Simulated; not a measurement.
# Pr3NIn, r2SCAN: a self-consistent calculation at fixed positions

Program: an electronic-structure code (development build), plane waves with its own PAW datasets. The cell is a slab in vacuum. It was generated, and needn't be a real material.

## Input

Lengths are in Å, energies in eV and positions fractional. Keys for the starting density, mixing and convergence are left out.

```yaml
crystal:
  lattice:
    - [7.036632, 0.0, 0.0]
    - [0.020182, -5.03457, 0.0]
    - [0.0, 0.0, 19.242515]
  atoms:
    - { symbol: Pr, position: [0.132569, 0.512469, 0.042593], spin: 2.0 }
    - { symbol: Pr, position: [0.649039, 0.524683, 0.046932], spin: -2.0 }
    - { symbol: Pr, position: [0.857918, 0.995832, 0.137253], spin: -2.0 }
    - { symbol: "N", position: [0.876472, 0.513317, 0.135862] }
    - { symbol: In, position: [0.347469, 0.037119, 0.14932] }
kpoints:
  mp_grid: { grid: [3, 4, 1], shift: [0.0, 0.5, 0.0] }
magnetization:
  spin_polarized: true
scf:
  occupations: { method: fermi_dirac }
hamiltonian:
  pseudopotentials: { kind: paw }
  xc: r2scan
basis:
  ecutwfc: 500
```

## Result

- Free energy: -26842.5849 eV per cell, -5368.5170 eV per atom (its zero depends on the PAW datasets)
- Energy extrapolated to zero smearing: -26842.4178 eV per cell
- Valence electrons: 57
- k-points at the start of the run: 6
- Spin: collinear
- Total spin moment of the cell: about -8.4 μB

Electrons near each atom are the smooth valence density's integral over a sphere (radii in Å: Pr 1.40, N 1.02, In 1.40). The spheres may overlap, only waves up to 11 Å⁻¹ are summed, and the values aren't ionic charges. The spin moments are the program's own, from other spheres that don't overlap.

| Atom | Electrons | Spin moment, μB |
|---|---|---|
| Pr 1 | 10.47 | -2.44 |
| Pr 2 | 10.55 | -2.33 |
| Pr 3 | 10.45 | -2.21 |
| N 4 | 4.72 | 0.21 |
| In 5 | 11.35 | 0.12 |

Long-wave Fourier components of the smooth valence density, as its integral over the cell times exp(-iG·r), in electrons:

| h k l | d, Å | Re | Im |
|---|---|---|---|
| 0 0 1 | 19.242 | 43.4 | -30.8 |
| 0 0 2 | 9.621 | 13.7 | -40.9 |
| 1 0 0 | 7.037 | 4.36 | 2.95 |
| 1 0 1 | 6.609 | 5.07 | 0.38 |
| 1 0 -1 | 6.609 | 2.03 | 4.96 |
| 0 0 3 | 6.414 | -9.75 | -27.7 |
| 1 0 2 | 5.680 | 4.41 | -2.02 |
| 1 0 -2 | 5.680 | -1.54 | 5.09 |
| 0 1 0 | 5.035 | -3.39 | 0.34 |
| 0 1 1 | 4.871 | -8.98 | -5.31 |
| 0 1 -1 | 4.871 | -7.30 | 7.29 |
| 0 0 4 | 4.811 | -13.6 | -6.70 |
| 1 0 3 | 4.740 | 2.56 | -3.67 |
| 1 0 -3 | 4.740 | -4.56 | 2.52 |

This state isn't known to be the ground state. An open f shell has many self-consistent states, and a run often ends in a higher one.
